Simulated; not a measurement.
# SnNbRh, PBE: a self-consistent calculation at fixed positions

Program: an electronic-structure code (development build), plane waves with its own PAW datasets. The cell is strained, with displaced atoms. It was generated, and needn't be a real material.

## Input

Lengths are in Å, energies in eV and positions fractional. Keys for the starting density, mixing and convergence are left out.

```yaml
crystal:
  lattice:
    - [0.015294, 2.958654, 2.977731]
    - [2.962791, -0.013196, 3.00622]
    - [2.963352, 2.987705, -0.013757]
  atoms:
    - { symbol: Sn, position: [0.201145, 0.244994, 0.318117] }
    - { symbol: Nb, position: [0.939944, 0.003713, 0.038238] }
    - { symbol: Rh, position: [0.499785, 0.502637, 0.45697] }
kpoints:
  mp_grid: { grid: [5, 5, 5], shift: [0.5, 0.5, 0.5] }
magnetization:
  spin_polarized: false
scf:
  occupations: { method: gaussian, width: 0.0668 }
  lower_state_search: "off"
hamiltonian:
  pseudopotentials: { kind: paw }
  xc: pbe
basis:
  ecutwfc: 420
```

## Result

- Free energy: -16976.9624 eV per cell, -5658.9875 eV per atom (its zero depends on the PAW datasets)
- Energy extrapolated to zero smearing: -16976.9588 eV per cell
- Valence electrons: 44
- k-points at the start of the run: 63
- Spin: not polarised

Electrons near each atom are the smooth valence density's integral over a sphere (radii in Å: Sn 1.40, Nb 1.40, Rh 1.40). The spheres may overlap, only waves up to 11 Å⁻¹ are summed, and the values aren't ionic charges.

| Atom | Electrons |
|---|---|
| Sn 1 | 13.20 |
| Nb 2 | 11.57 |
| Rh 3 | 16.63 |

Long-wave Fourier components of the smooth valence density, as the integral over the cell of the density times exp(-iG·r), in electrons:

| h k l | d, Å | Re | Im |
|---|---|---|---|
| 0 0 1 | 3.455 | -7.72 | -13.4 |
| 0 1 0 | 3.454 | -3.85 | -9.11 |
| 1 1 1 | 3.434 | -2.97 | 6.90 |
| 1 0 0 | 3.411 | -1.97 | -5.73 |
| 1 1 0 | 2.999 | 9.33 | -0.54 |
| 1 0 1 | 2.979 | 8.82 | 4.78 |
| 0 1 1 | 2.955 | 9.18 | 4.07 |
| 0 1 -1 | 2.129 | 16.1 | 1.34 |
| 1 2 1 | 2.110 | 16.7 | 1.76 |
| 1 1 2 | 2.104 | 15.1 | 0.34 |
| 1 0 -1 | 2.100 | 14.3 | 4.14 |
| 2 1 1 | 2.099 | 15.9 | 4.93 |
| 1 -1 0 | 2.093 | 16.1 | 3.20 |
| 1 2 0 | 1.813 | -4.35 | 5.27 |

This state isn't known to be the ground state.
